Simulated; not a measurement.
# Mg7Tl7, a composed functional: a self-consistent calculation at fixed positions

Program: an electronic-structure code (development build), plane waves with its own PAW datasets. The cell is a slab in vacuum. It was generated, and needn't be a real material.

## Input

Lengths are in Å, energies in eV and positions fractional. Keys for the starting density, mixing and convergence are left out.

```yaml
crystal:
  lattice:
    - [3.694331, 0.0, 0.0]
    - [-0.015797, -3.714514, 0.0]
    - [0.0, 0.0, 34.070034]
  atoms:
    - { symbol: Mg, position: [0.021876, 0.995707, 0.079547] }
    - { symbol: Mg, position: [0.980659, 0.978466, 0.188753] }
    - { symbol: Mg, position: [0.95858, 0.967719, 0.300651] }
    - { symbol: Mg, position: [0.967169, 0.002878, 0.406985] }
    - { symbol: Mg, position: [0.986411, 0.983566, 0.5173] }
    - { symbol: Mg, position: [0.008122, 0.003125, 0.63065] }
    - { symbol: Mg, position: [0.000465, 0.021215, 0.743438] }
    - { symbol: Tl, position: [0.494786, 0.484146, 0.027983] }
    - { symbol: Tl, position: [0.532618, 0.489486, 0.136441] }
    - { symbol: Tl, position: [0.513073, 0.491669, 0.250494] }
    - { symbol: Tl, position: [0.530467, 0.517017, 0.353294] }
    - { symbol: Tl, position: [0.496784, 0.533911, 0.466946] }
    - { symbol: Tl, position: [0.492322, 0.530938, 0.575727] }
    - { symbol: Tl, position: [0.426391, 0.471646, 0.685836] }
kpoints:
  mp_grid: { grid: [5, 5, 1], shift: [0.0, 0.0, 0.0] }
magnetization:
  spin_polarized: false
scf:
  occupations: { method: gaussian, width: 0.0838 }
  lower_state_search: "off"
hamiltonian:
  pseudopotentials: { kind: paw }
  xc: { exchange: { pbe: 0.69, rpbe: 0.31 }, correlation: pbesol }
basis:
  ecutwfc: 420
```

## Result

- Free energy: -93740.3685 eV per cell, -6695.7406 eV per atom (its zero depends on the PAW datasets)
- Energy extrapolated to zero smearing: -93740.3555 eV per cell
- Valence electrons: 161
- k-points at the start of the run: 13
- Spin: not polarised

Electrons near each atom are the smooth valence density's integral over a sphere (radii in Å: Mg 1.40, Tl 1.40). The spheres may overlap, only waves up to 11 Å⁻¹ are summed, and the values aren't ionic charges.

| Atom | Electrons |
|---|---|
| Mg 1 | 8.80 |
| Mg 2 | 8.76 |
| Mg 3 | 8.84 |
| Mg 4 | 8.75 |
| Mg 5 | 8.78 |
| Mg 6 | 8.78 |
| Mg 7 | 8.70 |
| Tl 8 | 11.25 |
| Tl 9 | 11.33 |
| Tl 10 | 11.33 |
| Tl 11 | 11.36 |
| Tl 12 | 11.33 |
| Tl 13 | 11.32 |
| Tl 14 | 11.32 |

Long-wave Fourier components of the smooth valence density, as its integral over the cell times exp(-iG·r), in electrons:

| h k l | d, Å | Re | Im |
|---|---|---|---|
| 0 0 1 | 34.070 | -31.9 | -30.8 |
| 0 0 2 | 17.035 | -2.51 | -32.0 |
| 0 0 3 | 11.357 | 12.7 | -14.4 |
| 0 0 4 | 8.518 | 4.13 | -3.66 |
| 0 0 5 | 6.814 | -7.69 | -3.22 |
| 0 0 6 | 5.678 | 0.30 | -8.17 |
| 0 0 7 | 4.867 | 4.23 | -10.2 |
| 0 0 8 | 4.259 | 5.75 | -3.72 |
| 0 0 9 | 3.786 | -6.39 | -7.32 |
| 0 1 0 | 3.715 | -5.06 | 3.29 |
| 1 0 0 | 3.694 | -4.53 | 3.08 |
| 0 1 1 | 3.693 | 1.96 | 0.26 |
| 0 1 -1 | 3.693 | -6.48 | -9.83 |
| 1 0 1 | 3.673 | 8.03 | 4.71 |

This state isn't known to be the ground state.
